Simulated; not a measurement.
# Mn4Ge4Tm4, a composed functional: a self-consistent calculation at fixed positions

Program: an electronic-structure code (development build), plane waves with its own PAW datasets. The cell is strained, with displaced atoms. It was generated, and needn't be a real material.

## Input

Lengths are in Å, energies in eV and positions fractional. Keys for the starting density, mixing and convergence are left out.

```yaml
crystal:
  lattice:
    - [7.154693, -0.085648, -0.038146]
    - [-0.049995, 4.061519, 0.018474]
    - [-0.044278, 0.036735, 8.111769]
  atoms:
    - { symbol: Mn, position: [0.165307, 0.210649, 0.069809] }
    - { symbol: Mn, position: [0.350554, 0.7271, 0.565233] }
    - { symbol: Mn, position: [0.651983, 0.234506, 0.442275] }
    - { symbol: Mn, position: [0.828755, 0.739367, 0.939074] }
    - { symbol: Ge, position: [0.271057, 0.269055, 0.357291] }
    - { symbol: Ge, position: [0.218861, 0.782309, 0.874686] }
    - { symbol: Ge, position: [0.788028, 0.236767, 0.120669] }
    - { symbol: Ge, position: [0.754124, 0.733666, 0.636208] }
    - { symbol: Tm, position: [0.024702, 0.264055, 0.665875] }
    - { symbol: Tm, position: [0.472104, 0.754334, 0.189534] }
    - { symbol: Tm, position: [0.513646, 0.276633, 0.834043] }
    - { symbol: Tm, position: [0.980812, 0.756641, 0.318231] }
kpoints:
  mp_grid: { grid: [3, 5, 3], shift: [0.5, 0.5, 0.0] }
magnetization:
  spin_polarized: false
scf:
  occupations: { method: fermi_dirac }
  lower_state_search: standard
hamiltonian:
  pseudopotentials: { kind: paw }
  xc: { exchange: r2scan, correlation: pbesol }
basis:
  ecutwfc: 500
```

## Result

- Free energy: -84595.7740 eV per cell, -7049.6478 eV per atom (its zero depends on the PAW datasets)
- Energy extrapolated to zero smearing: -84594.9959 eV per cell
- Valence electrons: 208
- k-points at the start of the run: 23
- Spin: not polarised

Electrons near each atom are the smooth valence density's integral over a sphere (radii in Å: Mn 1.40, Ge 1.40, Tm 1.40). The spheres may overlap, only waves up to 11 Å⁻¹ are summed, and the values aren't ionic charges.

| Atom | Electrons |
|---|---|
| Mn 1 | 14.42 |
| Mn 2 | 14.20 |
| Mn 3 | 14.20 |
| Mn 4 | 14.37 |
| Ge 5 | 13.21 |
| Ge 6 | 13.15 |
| Ge 7 | 13.15 |
| Ge 8 | 13.15 |
| Tm 9 | 20.87 |
| Tm 10 | 20.90 |
| Tm 11 | 20.87 |
| Tm 12 | 20.87 |

Long-wave Fourier components of the smooth valence density, as its integral over the cell times exp(-iG·r), in electrons:

| h k l | d, Å | Re | Im |
|---|---|---|---|
| 0 0 1 | 8.111 | 0.77 | -2.57 |
| 1 0 0 | 7.153 | 1.64 | -2.24 |
| 1 0 -1 | 5.393 | -1.65 | -0.37 |
| 1 0 1 | 5.337 | -7.70 | 0.40 |
| 0 1 0 | 4.061 | -1.08 | 0.41 |
| 0 0 2 | 4.056 | -12.7 | -0.68 |
| 0 1 1 | 3.644 | 17.9 | -7.01 |
| 0 1 -1 | 3.618 | -7.37 | 5.84 |
| 2 0 0 | 3.576 | 6.73 | 5.74 |
| 1 -1 0 | 3.568 | 5.77 | -2.94 |
| 1 0 -2 | 3.544 | -7.18 | 11.9 |
| 1 0 2 | 3.512 | 6.48 | -2.90 |
| 1 1 0 | 3.495 | 1.78 | -0.98 |
| 2 0 -1 | 3.285 | -13.2 | 1.95 |

This state isn't known to be the ground state.
